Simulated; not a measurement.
# Li8In8S16Sb, r2SCAN: a self-consistent calculation at fixed positions

Program: an electronic-structure code (development build), plane waves with its own PAW datasets. The cell is a crystal's, with a point defect. It was generated, and needn't be a real material.

## Input

Lengths are in Å, energies in eV and positions fractional. Keys for the starting density, mixing and convergence are left out.

```yaml
crystal:
  lattice:
    - [12.755091, 0.63959, -0.192837]
    - [0.340196, 7.160224, 0.086866]
    - [-0.11989, 0.101535, 8.265347]
  atoms:
    - { symbol: Li, position: [0.291556, 0.115994, 0.382714] }
    - { symbol: Li, position: [0.790286, 0.06641, 0.387345] }
    - { symbol: Li, position: [0.288656, 0.585904, 0.122166] }
    - { symbol: Li, position: [0.787648, 0.593445, 0.137444] }
    - { symbol: Li, position: [0.02744, 0.875333, 0.608201] }
    - { symbol: Li, position: [0.55043, 0.897182, 0.614105] }
    - { symbol: Li, position: [0.043725, 0.383385, 0.894031] }
    - { symbol: Li, position: [0.548977, 0.380271, 0.87682] }
    - { symbol: In, position: [0.026673, 0.41993, 0.374116] }
    - { symbol: In, position: [0.543706, 0.403375, 0.382888] }
    - { symbol: In, position: [0.044459, 0.908995, 0.109522] }
    - { symbol: In, position: [0.537675, 0.941532, 0.133753] }
    - { symbol: In, position: [0.278841, 0.583612, 0.656346] }
    - { symbol: In, position: [0.775737, 0.57325, 0.636835] }
    - { symbol: In, position: [0.286471, 0.088704, 0.885445] }
    - { symbol: In, position: [0.789708, 0.075352, 0.885361] }
    - { symbol: S, position: [0.10062, 0.564006, 0.125766] }
    - { symbol: S, position: [0.596136, 0.57879, 0.13604] }
    - { symbol: S, position: [0.120291, 0.076772, 0.384949] }
    - { symbol: S, position: [0.578271, 0.067415, 0.384864] }
    - { symbol: S, position: [0.337813, 0.398949, 0.867881] }
    - { symbol: S, position: [0.823025, 0.425756, 0.888131] }
    - { symbol: S, position: [0.346045, 0.924722, 0.637341] }
    - { symbol: S, position: [0.839856, 0.915263, 0.614998] }
    - { symbol: S, position: [0.35696, 0.424373, 0.362981] }
    - { symbol: S, position: [0.833255, 0.429872, 0.379765] }
    - { symbol: S, position: [0.345577, 0.907673, 0.134731] }
    - { symbol: S, position: [0.853513, 0.899033, 0.14311] }
    - { symbol: S, position: [0.079422, 0.554811, 0.643019] }
    - { symbol: S, position: [0.595877, 0.550338, 0.605987] }
    - { symbol: S, position: [0.102045, 0.085209, 0.877896] }
    - { symbol: S, position: [0.581836, 0.102547, 0.857945] }
    - { symbol: Sb, position: [0.1774, 0.739417, 0.863693] }
kpoints:
  mp_grid: { grid: [2, 3, 2], shift: [0.0, 0.0, 0.0] }
magnetization:
  spin_polarized: false
scf:
  occupations: { method: fermi_dirac }
  lower_state_search: "off"
hamiltonian:
  pseudopotentials: { kind: paw }
  xc: r2scan
basis:
  ecutwfc: 500
```

## Result

- Free energy: -67552.8969 eV per cell, -2047.0575 eV per atom (its zero depends on the PAW datasets)
- Energy extrapolated to zero smearing: -67552.8139 eV per cell
- Valence electrons: 239
- k-points at the start of the run: 8
- Spin: not polarised

Electrons near each atom are the smooth valence density's integral over a sphere (radii in Å: Li 1.40, In 1.40, S 1.32, Sb 1.40). The spheres may overlap, only waves up to 11 Å⁻¹ are summed, and the values aren't ionic charges.

| Atom | Electrons |
|---|---|
| Li 1 | 2.88 |
| Li 2 | 2.81 |
| Li 3 | 2.91 |
| Li 4 | 2.91 |
| Li 5 | 2.78 |
| Li 6 | 2.77 |
| Li 7 | 2.89 |
| Li 8 | 3.05 |
| In 9 | 11.47 |
| In 10 | 11.70 |
| In 11 | 11.46 |
| In 12 | 11.44 |
| In 13 | 11.72 |
| In 14 | 11.58 |
| In 15 | 11.65 |
| In 16 | 11.32 |
| S 17 | 5.40 |
| S 18 | 5.32 |
| S 19 | 5.26 |
| S 20 | 5.48 |
| S 21 | 5.54 |
| S 22 | 5.38 |
| S 23 | 5.32 |
| S 24 | 5.33 |
| S 25 | 5.36 |
| S 26 | 5.39 |
| S 27 | 5.36 |
| S 28 | 5.35 |
| S 29 | 5.42 |
| S 30 | 5.57 |
| S 31 | 5.54 |
| S 32 | 5.35 |
| Sb 33 | 13.40 |

Long-wave Fourier components of the smooth valence density, as its integral over the cell times exp(-iG·r), in electrons:

| h k l | d, Å | Re | Im |
|---|---|---|---|
| 1 0 0 | 12.706 | 4.32 | -12.5 |
| 0 0 1 | 8.260 | 10.4 | 11.0 |
| 0 1 0 | 7.132 | -2.13 | 9.53 |
| 1 0 -1 | 7.027 | -3.93 | -17.9 |
| 1 0 1 | 6.828 | 17.0 | -7.30 |
| 1 1 0 | 6.497 | 7.82 | 7.94 |
| 2 0 0 | 6.353 | -10.8 | -13.4 |
| 1 -1 0 | 5.975 | -12.9 | -12.9 |
| 0 1 1 | 5.471 | 30.2 | 5.34 |
| 0 1 -1 | 5.329 | 46.0 | 10.8 |
| 1 1 1 | 5.127 | 2.29 | 16.0 |
| 2 0 -1 | 5.114 | 1.82 | 42.1 |
| 1 1 -1 | 5.087 | 13.5 | -3.74 |
| 2 1 0 | 4.993 | 10.1 | -6.19 |

This state isn't known to be the ground state.
